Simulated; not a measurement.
# CeCuIr3, PBEsol: a self-consistent calculation at fixed positions

Program: an electronic-structure code (development build), plane waves with its own PAW datasets. The cell is a known structure type with other elements put in, at an estimated volume. It was generated, and needn't be a real material.

## Input

Lengths are in Å, energies in eV and positions fractional. Keys for the starting density, mixing and convergence are left out.

```yaml
crystal:
  lattice:
    - [0.0, 4.046796, 0.0]
    - [4.046796, 0.0, 0.0]
    - [2.023398, 2.023398, -4.970605]
  atoms:
    - { symbol: Ce, position: [0.1365, 0.1365, 0.727] }
    - { symbol: Cu, position: [0.5221, 0.5221, 0.9558] }
    - { symbol: Ir, position: [0.8858, 0.3858, 0.2284] }
    - { symbol: Ir, position: [0.3858, 0.8858, 0.2284] }
    - { symbol: Ir, position: [0.7504, 0.7504, 0.4992] }
kpoints:
  mp_grid: { grid: [5, 5, 4], shift: [0.5, 0.5, 0.0] }
magnetization:
  spin_polarized: false
scf:
  occupations: { method: fermi_dirac }
  lower_state_search: "off"
hamiltonian:
  pseudopotentials: { kind: paw }
  xc: pbesol
basis:
  ecutwfc: 420
```

## Result

- Free energy: -48470.4237 eV per cell, -9694.0847 eV per atom (its zero depends on the PAW datasets)
- Energy extrapolated to zero smearing: -48470.3030 eV per cell
- Valence electrons: 82
- k-points at the start of the run: 33
- Spin: not polarised

Electrons near each atom are the smooth valence density's integral over a sphere (radii in Å: Ce 1.40, Cu 1.40, Ir 1.40). The spheres may overlap, only waves up to 11 Å⁻¹ are summed, and the values aren't ionic charges.

| Atom | Electrons |
|---|---|
| Ce 1 | 9.42 |
| Cu 2 | 19.41 |
| Ir 3 | 16.29 |
| Ir 4 | 16.29 |
| Ir 5 | 16.60 |

Long-wave Fourier components of the smooth valence density, as its integral over the cell times exp(-iG·r), in electrons:

| h k l | d, Å | Re | Im |
|---|---|---|---|
| 0 0 1 | 4.971 | 5.15 | -14.6 |
| 0 1 0 | 3.748 | -11.6 | 9.33 |
| 0 1 1 | 3.748 | -11.6 | -9.33 |
| 1 0 0 | 3.748 | -11.6 | 9.33 |
| 1 0 1 | 3.748 | -11.6 | -9.33 |
| 1 1 1 | 2.861 | 8.88 | 0.00 |
| 1 -1 0 | 2.861 | 8.88 | 0.00 |
| 0 1 2 | 2.564 | -15.1 | 4.65 |
| 0 1 -1 | 2.564 | -15.1 | -4.65 |
| 1 0 2 | 2.564 | -15.1 | 4.65 |
| 1 0 -1 | 2.564 | -15.1 | -4.65 |
| 0 0 2 | 2.485 | 0.94 | 1.94 |
| 1 1 0 | 2.480 | 2.09 | -22.4 |
| 1 1 2 | 2.480 | 2.09 | 22.4 |

This state isn't known to be the ground state.
